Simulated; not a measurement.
# Lu2V2F8, r2SCAN +U: a self-consistent calculation at fixed positions

Program: an electronic-structure code (development build), plane waves with its own PAW datasets. The cell is a known structure type with other elements put in, then strained and with its atoms displaced. It was generated, and needn't be a real material.

## Input

Lengths are in Å, energies in eV and positions fractional. Keys for the starting density, mixing and convergence are left out.

```yaml
crystal:
  lattice:
    - [-3.52802, 3.730677, 3.132628]
    - [3.702282, -3.761573, 3.362612]
    - [3.557438, 3.790991, -3.167262]
  atoms:
    - { symbol: Lu, position: [0.889356, 0.130932, 0.765487] }
    - { symbol: Lu, position: [0.119148, 0.878618, 0.251355] }
    - { symbol: V, position: [0.61188, 0.384947, 0.238654] }
    - { symbol: V, position: [0.384956, 0.6533, 0.751058] }
    - { symbol: F, position: [0.612647, 0.213624, 0.425588] }
    - { symbol: F, position: [0.183117, 0.264833, 0.561895] }
    - { symbol: F, position: [0.246056, 0.199188, 0.072505] }
    - { symbol: F, position: [0.207265, 0.632988, 0.939444] }
    - { symbol: F, position: [0.335886, 0.798844, 0.541057] }
    - { symbol: F, position: [0.778119, 0.346604, 0.062812] }
    - { symbol: F, position: [0.741702, 0.788487, 0.934877] }
    - { symbol: F, position: [0.798272, 0.733384, 0.438167] }
kpoints:
  mp_grid: { grid: [4, 4, 4], shift: [0.0, 0.5, 0.5] }
magnetization:
  spin_polarized: false
scf:
  occupations: { method: fermi_dirac }
  lower_state_search: "off"
hamiltonian:
  pseudopotentials: { kind: paw }
  xc: r2scan
  hubbard:
    projectors: all-electron-ortho-atomic
    sites: [{ species: V, l: d, u_eff: 1.36 }]
basis:
  ecutwfc: 500
```

## Result

- Free energy: -41802.1370 eV per cell, -3483.5114 eV per atom (its zero depends on the PAW datasets)
- Energy extrapolated to zero smearing: -41801.9782 eV per cell
- Valence electrons: 132
- k-points at the start of the run: 32
- Spin: not polarised

Electrons near each atom are the smooth valence density's integral over a sphere (radii in Å: Lu 1.40, V 1.40, F 0.96). The spheres may overlap, only waves up to 11 Å⁻¹ are summed, and the values aren't ionic charges.

| Atom | Electrons |
|---|---|
| Lu 1 | 22.72 |
| Lu 2 | 22.70 |
| V 3 | 14.60 |
| V 4 | 13.71 |
| F 5 | 6.80 |
| F 6 | 6.78 |
| F 7 | 6.83 |
| F 8 | 6.84 |
| F 9 | 6.80 |
| F 10 | 6.89 |
| F 11 | 6.80 |
| F 12 | 6.83 |

Eigenvalues of the Hubbard occupation matrices (for one spin):

- V 3 3d: 0.11 0.12 0.14 0.68 0.80
- V 4 3d: 0.10 0.10 0.12 0.72 0.84

Long-wave Fourier components of the smooth valence density, as its integral over the cell times exp(-iG·r), in electrons:

| h k l | d, Å | Re | Im |
|---|---|---|---|
| 0 0 1 | 5.242 | 2.44 | -1.59 |
| 1 -1 0 | 5.199 | 3.51 | -1.41 |
| 0 1 0 | 4.970 | 13.1 | 0.34 |
| 0 1 -1 | 4.936 | -10.9 | -2.95 |
| 1 0 0 | 4.889 | 14.2 | -1.92 |
| 1 0 -1 | 4.711 | 13.0 | 1.09 |
| 1 -1 1 | 3.761 | -63.7 | 0.81 |
| 1 -1 -1 | 3.626 | 64.1 | 5.07 |
| 1 1 -1 | 3.244 | -1.71 | 1.06 |
| 1 -2 1 | 3.001 | -1.97 | 0.80 |
| 1 0 1 | 2.996 | 0.13 | 4.82 |
| 0 1 1 | 2.979 | -0.09 | -1.80 |
| 1 -2 0 | 2.973 | 0.66 | 1.56 |
| 0 1 -2 | 2.957 | -0.88 | -2.16 |

This state isn't known to be the ground state.
